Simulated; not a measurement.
# K2NiO2, PBE0: a self-consistent calculation at fixed positions

Program: an electronic-structure code (development build), plane waves with its own PAW datasets. The cell is strained, with displaced atoms. It was generated, and needn't be a real material.

## Input

Lengths are in Å, energies in eV and positions fractional. Keys for the starting density, mixing and convergence are left out.

```yaml
crystal:
  lattice:
    - [0.019473, 3.927282, 0.008789]
    - [3.957926, 0.019473, 0.016076]
    - [1.962593, 1.959105, -6.431499]
  atoms:
    - { symbol: K, position: [0.622738, 0.667012, 0.69316] }
    - { symbol: K, position: [0.329429, 0.346162, 0.31748] }
    - { symbol: Ni, position: [0.011106, 0.930622, 0.015147], spin: 2.0 }
    - { symbol: O, position: [0.855143, 0.848746, 0.266014] }
    - { symbol: O, position: [0.139501, 0.161262, 0.754722] }
kpoints:
  mp_grid: { grid: [3, 3, 2], shift: [0, 0, 0] }
magnetization:
  spin_polarized: true
scf:
  occupations: { method: fermi_dirac, width: 0.0185 }
hamiltonian:
  pseudopotentials: { kind: paw }
  xc: pbe0
basis:
  ecutwfc: 420
```

## Result

The hybrid ran on the mesh above. Its free energy and density were then corrected to a 5×5×3 mesh, by adding the change that a PBE run showed between the two meshes.

- Free energy: -10051.4037 eV per cell, -2010.2807 eV per atom (its zero depends on the PAW datasets)
- Valence electrons: 48
- k-points at the start of the run: 10
- Spin: collinear
- Total spin moment of the cell: about 2.0 μB

Electrons near each atom are the smooth valence density's integral over a sphere (radii in Å: K 1.40, Ni 1.38, O 0.95). The spheres may overlap, only waves up to 11 Å⁻¹ are summed, and the values aren't ionic charges. The spin moments are the program's own, from other spheres that don't overlap.

| Atom | Electrons | Spin moment, μB |
|---|---|---|
| K 1 | 7.86 | 0.00 |
| K 2 | 7.86 | 0.00 |
| Ni 3 | 18.73 | 1.38 |
| O 4 | 5.75 | 0.25 |
| O 5 | 5.66 | 0.24 |

Long-wave Fourier components of the smooth valence density, as its integral over the cell times exp(-iG·r), in electrons:

| h k l | d, Å | Re | Im |
|---|---|---|---|
| 0 0 1 | 6.444 | 10.4 | -1.32 |
| 0 1 0 | 3.792 | 12.7 | 6.32 |
| 0 1 1 | 3.775 | 15.3 | 4.65 |
| 1 0 0 | 3.761 | 14.0 | -2.01 |
| 1 0 1 | 3.752 | 16.3 | -3.50 |
| 0 0 2 | 3.222 | -3.55 | -0.89 |
| 0 1 -1 | 2.922 | 13.6 | 6.41 |
| 1 0 -1 | 2.905 | 15.5 | 1.48 |
| 0 1 2 | 2.899 | 17.0 | 3.07 |
| 1 0 2 | 2.892 | 16.4 | -1.92 |
| 1 1 1 | 2.801 | 30.2 | 3.51 |
| 1 -1 0 | 2.774 | 29.0 | -4.05 |
| 1 1 0 | 2.578 | 6.03 | 4.15 |
| 1 1 2 | 2.561 | 10.4 | 1.73 |

This state isn't known to be the ground state.
